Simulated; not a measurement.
# FCuRh3, r2SCAN: a self-consistent calculation at fixed positions

Program: an electronic-structure code (development build), plane waves with its own PAW datasets. The cell is a known structure type with other elements put in, at an estimated volume. It was generated, and needn't be a real material.

## Input

Lengths are in Å, energies in eV and positions fractional. Keys for the starting density, mixing and convergence are left out.

```yaml
crystal:
  lattice:
    - [0.0, 3.67656, 0.0]
    - [3.67656, 0.0, 0.0]
    - [1.83828, 1.83828, -4.614065]
  atoms:
    - { symbol: F, position: [0.1352, 0.1352, 0.7296] }
    - { symbol: Cu, position: [0.52181, 0.52181, 0.95638] }
    - { symbol: Rh, position: [0.884, 0.384, 0.232] }
    - { symbol: Rh, position: [0.384, 0.884, 0.232] }
    - { symbol: Rh, position: [0.75099, 0.75099, 0.49802] }
kpoints:
  mp_grid: { grid: [5, 5, 4], shift: [0.5, 0.5, 0.5] }
magnetization:
  spin_polarized: false
scf:
  occupations: { method: fermi_dirac }
  lower_state_search: "off"
hamiltonian:
  pseudopotentials: { kind: paw }
  xc: r2scan
basis:
  ecutwfc: 500
```

## Result

- Free energy: -26678.1904 eV per cell, -5335.6381 eV per atom (its zero depends on the PAW datasets)
- Energy extrapolated to zero smearing: -26678.1024 eV per cell
- Valence electrons: 77
- k-points at the start of the run: 30
- Spin: not polarised

Electrons near each atom are the smooth valence density's integral over a sphere (radii in Å: F 0.96, Cu 1.40, Rh 1.40). The spheres may overlap, only waves up to 11 Å⁻¹ are summed, and the values aren't ionic charges.

| Atom | Electrons |
|---|---|
| F 1 | 6.63 |
| Cu 2 | 19.88 |
| Rh 3 | 17.16 |
| Rh 4 | 17.16 |
| Rh 5 | 17.39 |

Long-wave Fourier components of the smooth valence density, as its integral over the cell times exp(-iG·r), in electrons:

| h k l | d, Å | Re | Im |
|---|---|---|---|
| 0 0 1 | 4.614 | 4.70 | -16.7 |
| 0 1 0 | 3.416 | -11.3 | 9.41 |
| 0 1 1 | 3.416 | -11.3 | -9.41 |
| 1 0 0 | 3.416 | -11.3 | 9.41 |
| 1 0 1 | 3.416 | -11.3 | -9.41 |
| 1 1 1 | 2.600 | 9.21 | 0.00 |
| 1 -1 0 | 2.600 | 9.21 | 0.00 |
| 0 1 2 | 2.359 | -15.9 | 5.97 |
| 0 1 -1 | 2.359 | -15.9 | -5.98 |
| 1 0 2 | 2.359 | -15.9 | 5.97 |
| 1 0 -1 | 2.359 | -15.9 | -5.98 |
| 0 0 2 | 2.307 | -1.43 | 2.14 |
| 1 1 0 | 2.265 | 1.65 | -23.6 |
| 1 1 2 | 2.265 | 1.65 | 23.6 |

This state isn't known to be the ground state.
